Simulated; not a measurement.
# N6Sr2CuSe, PBE: a self-consistent calculation at fixed positions

Program: an electronic-structure code (development build), plane waves with its own PAW datasets. The cell is a known structure type with other elements put in, then strained and with its atoms displaced. It was generated, and needn't be a real material.

## Input

Lengths are in Å, energies in eV and positions fractional. Keys for the starting density, mixing and convergence are left out.

```yaml
crystal:
  lattice:
    - [0.063274, 5.234921, -0.035999]
    - [5.464623, 0.063274, 0.059999]
    - [2.71718, 2.677158, -4.178777]
  atoms:
    - { symbol: "N", position: [0.175587, 0.297862, 0.063361] }
    - { symbol: "N", position: [0.334874, 0.818652, 0.956756] }
    - { symbol: "N", position: [0.819321, 0.69156, 0.003273] }
    - { symbol: "N", position: [0.697133, 0.187102, 0.014942] }
    - { symbol: "N", position: [0.261547, 0.281986, 0.456267] }
    - { symbol: "N", position: [0.734403, 0.720669, 0.552088] }
    - { symbol: Sr, position: [0.732186, 0.247919, 0.524599] }
    - { symbol: Sr, position: [0.272966, 0.758224, 0.509337] }
    - { symbol: Cu, position: [0.032107, 0.063298, 0.983958] }
    - { symbol: Se, position: [0.557981, 0.47287, 0.986307] }
kpoints:
  mp_grid: { grid: [4, 4, 4], shift: [0.0, 0.0, 0.0] }
magnetization:
  spin_polarized: false
scf:
  occupations: { method: fermi_dirac }
  lower_state_search: "off"
hamiltonian:
  pseudopotentials: { kind: paw }
  xc: pbe
basis:
  ecutwfc: 420
```

## Result

- Free energy: -21476.0387 eV per cell, -2147.6039 eV per atom (its zero depends on the PAW datasets)
- Energy extrapolated to zero smearing: -21475.8947 eV per cell
- Valence electrons: 85
- k-points at the start of the run: 36
- Spin: not polarised

Electrons near each atom are the smooth valence density's integral over a sphere (radii in Å: N 1.02, Sr 1.40, Cu 1.40, Se 1.40). The spheres may overlap, only waves up to 11 Å⁻¹ are summed, and the values aren't ionic charges.

| Atom | Electrons |
|---|---|
| N 1 | 4.74 |
| N 2 | 4.53 |
| N 3 | 4.66 |
| N 4 | 5.14 |
| N 5 | 4.63 |
| N 6 | 4.76 |
| Sr 7 | 8.30 |
| Sr 8 | 8.20 |
| Cu 9 | 19.33 |
| Se 10 | 16.72 |

Long-wave Fourier components of the smooth valence density, as its integral over the cell times exp(-iG·r), in electrons:

| h k l | d, Å | Re | Im |
|---|---|---|---|
| 0 1 0 | 4.624 | 1.93 | -8.83 |
| 0 1 1 | 4.530 | 0.35 | -7.28 |
| 1 0 1 | 4.467 | 3.32 | 1.42 |
| 1 0 0 | 4.411 | 1.85 | 1.84 |
| 0 0 1 | 4.190 | 23.9 | 3.31 |
| 1 1 1 | 3.825 | 20.4 | -6.19 |
| 1 -1 0 | 3.735 | 19.4 | -2.35 |
| 1 1 0 | 2.833 | 21.8 | -11.0 |
| 1 -1 1 | 2.824 | 24.1 | -2.39 |
| 1 1 2 | 2.817 | 25.2 | -4.85 |
| 1 -1 -1 | 2.753 | 21.3 | -2.24 |
| 0 2 1 | 2.731 | 25.1 | -5.97 |
| 2 0 1 | 2.617 | 25.0 | -9.72 |
| 0 1 -1 | 2.510 | 6.65 | -7.82 |

This state isn't known to be the ground state.
